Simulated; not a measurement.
# Cl2O6Li2, r2SCAN: a self-consistent calculation at fixed positions

Program: an electronic-structure code (development build), plane waves with its own PAW datasets. The cell is a known structure type with other elements put in, at an estimated volume. It was generated, and needn't be a real material.

## Input

Lengths are in Å, energies in eV and positions fractional. Keys for the starting density, mixing and convergence are left out.

```yaml
crystal:
  lattice:
    - [5.428623, 0.0, 0.0]
    - [-2.714311, 4.701327, 0.0]
    - [-2.714311, 1.567109, 4.839151]
  atoms:
    - { symbol: Cl, position: [0.0013, 0.9987, 0.0039] }
    - { symbol: Cl, position: [0.5013, 0.4987, 0.5039] }
    - { symbol: O, position: [0.1203, 0.2742, 0.2103] }
    - { symbol: O, position: [0.7258, 0.6358, 0.2103] }
    - { symbol: O, position: [0.3642, 0.8797, 0.2103] }
    - { symbol: O, position: [0.2258, 0.3797, 0.7103] }
    - { symbol: O, position: [0.8642, 0.7742, 0.7103] }
    - { symbol: O, position: [0.6203, 0.1358, 0.7103] }
    - { symbol: Li, position: [0.282, 0.718, 0.846] }
    - { symbol: Li, position: [0.782, 0.218, 0.346] }
kpoints:
  mp_grid: { grid: [4, 4, 4], shift: [0.0, 0.0, 0.0] }
magnetization:
  spin_polarized: false
scf:
  occupations: { method: fermi_dirac, width: 0.1368 }
  lower_state_search: "off"
hamiltonian:
  pseudopotentials: { kind: paw }
  xc: r2scan
basis:
  ecutwfc: 500
```

## Result

- Free energy: -5969.9095 eV per cell, -596.9910 eV per atom (its zero depends on the PAW datasets)
- Energy extrapolated to zero smearing: -5969.8240 eV per cell
- Valence electrons: 56
- k-points at the start of the run: 13
- Spin: not polarised

Electrons near each atom are the smooth valence density's integral over a sphere (radii in Å: Cl 1.28, O 0.95, Li 1.40). The spheres may overlap, only waves up to 11 Å⁻¹ are summed, and the values aren't ionic charges.

| Atom | Electrons |
|---|---|
| Cl 1 | 5.96 |
| Cl 2 | 5.96 |
| O 3 | 5.40 |
| O 4 | 5.40 |
| O 5 | 5.40 |
| O 6 | 5.40 |
| O 7 | 5.40 |
| O 8 | 5.40 |
| Li 9 | 2.74 |
| Li 10 | 2.74 |

Long-wave Fourier components of the smooth valence density, as its integral over the cell times exp(-iG·r), in electrons:

| h k l | d, Å | Re | Im |
|---|---|---|---|
| 1 0 -1 | 3.946 | 8.77 | -3.41 |
| 1 -1 0 | 3.946 | 8.77 | 3.41 |
| 0 1 1 | 3.946 | 8.77 | 3.41 |
| 0 1 -1 | 2.873 | 4.32 | 3.08 |
| 1 -1 -2 | 2.873 | 4.32 | 3.08 |
| 1 0 1 | 2.873 | 4.32 | -3.08 |
| 2 -1 -1 | 2.714 | -2.55 | 0.00 |
| 1 -2 -1 | 2.714 | -2.55 | 0.00 |
| 1 1 0 | 2.714 | -2.55 | 0.00 |
| 0 0 2 | 2.420 | -16.0 | -7.58 |
| 2 -1 -2 | 2.367 | -16.6 | 4.21 |
| 1 1 1 | 2.367 | -16.6 | -4.21 |
| 1 -2 0 | 2.367 | -16.6 | -4.21 |
| 1 -2 -2 | 2.367 | 16.6 | -4.21 |

This state isn't known to be the ground state.
